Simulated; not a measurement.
# SrSbPt3, BLYP: a self-consistent calculation at fixed positions

Program: an electronic-structure code (development build), plane waves with its own PAW datasets. The cell is a known structure type with other elements put in, at an estimated volume. It was generated, and needn't be a real material.

## Input

Lengths are in Å, energies in eV and positions fractional. Keys for the starting density, mixing and convergence are left out.

```yaml
crystal:
  lattice:
    - [4.624657, 0.0, 0.0]
    - [0.0, 4.624657, 0.0]
    - [0.0, 0.0, 4.624657]
  atoms:
    - { symbol: Sr, position: [0.0, 0.0, 0.0] }
    - { symbol: Sb, position: [0.5, 0.5, 0.5] }
    - { symbol: Pt, position: [0.5, 0.5, 0.0] }
    - { symbol: Pt, position: [0.0, 0.5, 0.5] }
    - { symbol: Pt, position: [0.5, 0.0, 0.5] }
kpoints:
  mp_grid: { grid: [4, 4, 4], shift: [0.5, 0.5, 0.5] }
magnetization:
  spin_polarized: false
scf:
  occupations: { method: cold, width: 0.1749 }
  lower_state_search: "off"
hamiltonian:
  pseudopotentials: { kind: paw }
  xc: blyp
basis:
  ecutwfc: 420
```

## Result

- Free energy: -47702.7763 eV per cell, -9540.5553 eV per atom (its zero depends on the PAW datasets)
- Energy extrapolated to zero smearing: -47702.7790 eV per cell
- Valence electrons: 79
- k-points at the start of the run: 4
- Spin: not polarised

Electrons near each atom are the smooth valence density's integral over a sphere (radii in Å: Sr 1.40, Sb 1.40, Pt 1.40). The spheres may overlap, only waves up to 11 Å⁻¹ are summed, and the values aren't ionic charges.

| Atom | Electrons |
|---|---|
| Sr 1 | 8.06 |
| Sb 2 | 14.69 |
| Pt 3 | 17.40 |
| Pt 4 | 17.40 |
| Pt 5 | 17.40 |

Long-wave Fourier components of the smooth valence density, as its integral over the cell times exp(-iG·r), in electrons:

| h k l | d, Å | Re | Im |
|---|---|---|---|
| 0 0 1 | 4.625 | -19.2 | 0.00 |
| 0 1 0 | 4.625 | -19.2 | 0.00 |
| 1 0 0 | 4.625 | -19.2 | 0.00 |
| 0 1 1 | 3.270 | 2.76 | 0.00 |
| 0 1 -1 | 3.270 | 2.76 | 0.00 |
| 1 0 1 | 3.270 | 2.76 | 0.00 |
| 1 0 -1 | 3.270 | 2.76 | 0.00 |
| 1 1 0 | 3.270 | 2.76 | 0.00 |
| 1 -1 0 | 3.270 | 2.76 | 0.00 |
| 1 1 1 | 2.670 | 25.0 | 0.00 |
| 1 1 -1 | 2.670 | 25.0 | 0.00 |
| 1 -1 1 | 2.670 | 25.0 | 0.00 |
| 1 -1 -1 | 2.670 | 25.0 | 0.00 |
| 0 0 2 | 2.312 | 34.3 | 0.00 |

This state isn't known to be the ground state.
